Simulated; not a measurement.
# Ta2Cu4S8, r2SCAN: a self-consistent calculation at fixed positions

Program: an electronic-structure code (development build), plane waves with its own PAW datasets. The cell is a known structure type with other elements put in, at an estimated volume. It was generated, and needn't be a real material.

## Input

Lengths are in Å, energies in eV and positions fractional. Keys for the starting density, mixing and convergence are left out.

```yaml
crystal:
  lattice:
    - [0.0, 5.061416, 5.061416]
    - [5.061416, 0.0, 5.061416]
    - [5.061416, 5.061416, 0.0]
  atoms:
    - { symbol: Ta, position: [0.0, 0.0, 0.0] }
    - { symbol: Ta, position: [0.25, 0.25, 0.25] }
    - { symbol: Cu, position: [0.625, 0.625, 0.625] }
    - { symbol: Cu, position: [0.125, 0.625, 0.625] }
    - { symbol: Cu, position: [0.625, 0.625, 0.125] }
    - { symbol: Cu, position: [0.625, 0.125, 0.625] }
    - { symbol: S, position: [0.3842, 0.3842, 0.3842] }
    - { symbol: S, position: [0.4026, 0.8658, 0.8658] }
    - { symbol: S, position: [0.3842, 0.3842, 0.8474] }
    - { symbol: S, position: [0.8658, 0.4026, 0.8658] }
    - { symbol: S, position: [0.8474, 0.3842, 0.3842] }
    - { symbol: S, position: [0.8658, 0.8658, 0.8658] }
    - { symbol: S, position: [0.3842, 0.8474, 0.3842] }
    - { symbol: S, position: [0.8658, 0.8658, 0.4026] }
kpoints:
  mp_grid: { grid: [3, 3, 3], shift: [0.0, 0.0, 0.0] }
magnetization:
  spin_polarized: false
scf:
  occupations: { method: fermi_dirac }
  lower_state_search: "off"
hamiltonian:
  pseudopotentials: { kind: paw }
  xc: r2scan
basis:
  ecutwfc: 500
```

## Result

- Free energy: -53667.4549 eV per cell, -3833.3896 eV per atom (its zero depends on the PAW datasets)
- Energy extrapolated to zero smearing: -53667.3313 eV per cell
- Valence electrons: 150
- k-points at the start of the run: 4
- Spin: not polarised

Electrons near each atom are the smooth valence density's integral over a sphere (radii in Å: Ta 1.40, Cu 1.40, S 1.32). The spheres may overlap, only waves up to 11 Å⁻¹ are summed, and the values aren't ionic charges.

| Atom | Electrons |
|---|---|
| Ta 1 | 11.21 |
| Ta 2 | 11.21 |
| Cu 3 | 18.54 |
| Cu 4 | 18.54 |
| Cu 5 | 18.54 |
| Cu 6 | 18.54 |
| S 7 | 5.46 |
| S 8 | 5.46 |
| S 9 | 5.46 |
| S 10 | 5.46 |
| S 11 | 5.46 |
| S 12 | 5.46 |
| S 13 | 5.46 |
| S 14 | 5.46 |

Long-wave Fourier components of the smooth valence density, as its integral over the cell times exp(-iG·r), in electrons:

| h k l | d, Å | Re | Im |
|---|---|---|---|
| 0 0 1 | 5.844 | -16.6 | 16.6 |
| 0 1 0 | 5.844 | -16.6 | 16.6 |
| 1 0 0 | 5.844 | -16.6 | 16.6 |
| 1 1 1 | 5.844 | -16.6 | -16.6 |
| 0 1 -1 | 3.579 | 15.7 | 0.00 |
| 1 0 -1 | 3.579 | 15.7 | 0.00 |
| 1 1 2 | 3.579 | 15.7 | 0.00 |
| 1 2 1 | 3.579 | 15.7 | 0.00 |
| 1 -1 0 | 3.579 | 15.7 | 0.00 |
| 2 1 1 | 3.579 | 15.7 | 0.00 |
| 0 1 2 | 3.052 | 27.0 | 27.0 |
| 0 2 1 | 3.052 | 27.0 | 27.0 |
| 1 0 2 | 3.052 | 27.0 | 27.0 |
| 1 1 -1 | 3.052 | 27.0 | -27.0 |

This state isn't known to be the ground state.
